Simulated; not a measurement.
# Bi2K6, PBE: a self-consistent calculation at fixed positions

Program: an electronic-structure code (development build), plane waves with its own PAW datasets. The cell is disordered. It was generated, and needn't be a real material.

## Input

Lengths are in Å, energies in eV and positions fractional. Keys for the starting density, mixing and convergence are left out.

```yaml
crystal:
  lattice:
    - [7.246483, -0.349113, -0.083819]
    - [-2.163791, 8.062602, -0.158045]
    - [-0.301196, 1.068783, 7.066545]
  atoms:
    - { symbol: Bi, position: [0.354892, 0.752808, 0.296397] }
    - { symbol: Bi, position: [0.731565, 0.986183, 0.069997] }
    - { symbol: K, position: [0.041222, 0.496278, 0.656944] }
    - { symbol: K, position: [0.866934, 0.60418, 0.134298] }
    - { symbol: K, position: [0.321609, 0.337975, 0.195015] }
    - { symbol: K, position: [0.542504, 0.496254, 0.686225] }
    - { symbol: K, position: [0.634362, 0.089735, 0.544896] }
    - { symbol: K, position: [0.125838, 0.041916, 0.767969] }
kpoints:
  mp_grid: { grid: [3, 3, 3], shift: [0.5, 0.0, 0.0] }
magnetization:
  spin_polarized: false
scf:
  occupations: { method: fermi_dirac }
  lower_state_search: "off"
hamiltonian:
  pseudopotentials: { kind: paw }
  xc: pbe
basis:
  ecutwfc: 420
```

## Result

- Free energy: -34020.0146 eV per cell, -4252.5018 eV per atom (its zero depends on the PAW datasets)
- Energy extrapolated to zero smearing: -34019.9584 eV per cell
- Valence electrons: 84
- k-points at the start of the run: 14
- Spin: not polarised

Electrons near each atom are the smooth valence density's integral over a sphere (radii in Å: Bi 1.40, K 1.40). The spheres may overlap, only waves up to 11 Å⁻¹ are summed, and the values aren't ionic charges.

| Atom | Electrons |
|---|---|
| Bi 1 | 12.82 |
| Bi 2 | 12.78 |
| K 3 | 7.84 |
| K 4 | 7.83 |
| K 5 | 7.82 |
| K 6 | 7.84 |
| K 7 | 7.83 |
| K 8 | 7.82 |

Long-wave Fourier components of the smooth valence density, as the integral over the cell of the density times exp(-iG·r), in electrons:

| h k l | d, Å | Re | Im |
|---|---|---|---|
| 0 1 0 | 7.890 | 1.89 | 6.21 |
| 0 0 1 | 7.085 | 2.11 | -8.11 |
| 1 0 0 | 6.908 | -7.50 | 1.78 |
| 1 -1 0 | 6.201 | -4.60 | 12.2 |
| 0 1 1 | 5.630 | 20.9 | 0.29 |
| 1 0 -1 | 4.997 | 9.66 | -0.29 |
| 0 1 -1 | 4.973 | -5.08 | 3.25 |
| 1 -1 -1 | 4.959 | 2.09 | -5.99 |
| 1 0 1 | 4.897 | 4.02 | 18.8 |
| 1 1 0 | 4.563 | -1.28 | 9.16 |
| 1 -1 1 | 4.420 | 21.3 | 8.63 |
| 1 -2 0 | 3.978 | -0.54 | 24.9 |
| 0 2 0 | 3.945 | 18.7 | -6.36 |
| 1 1 1 | 3.942 | -0.99 | 9.24 |

This state isn't known to be the ground state.
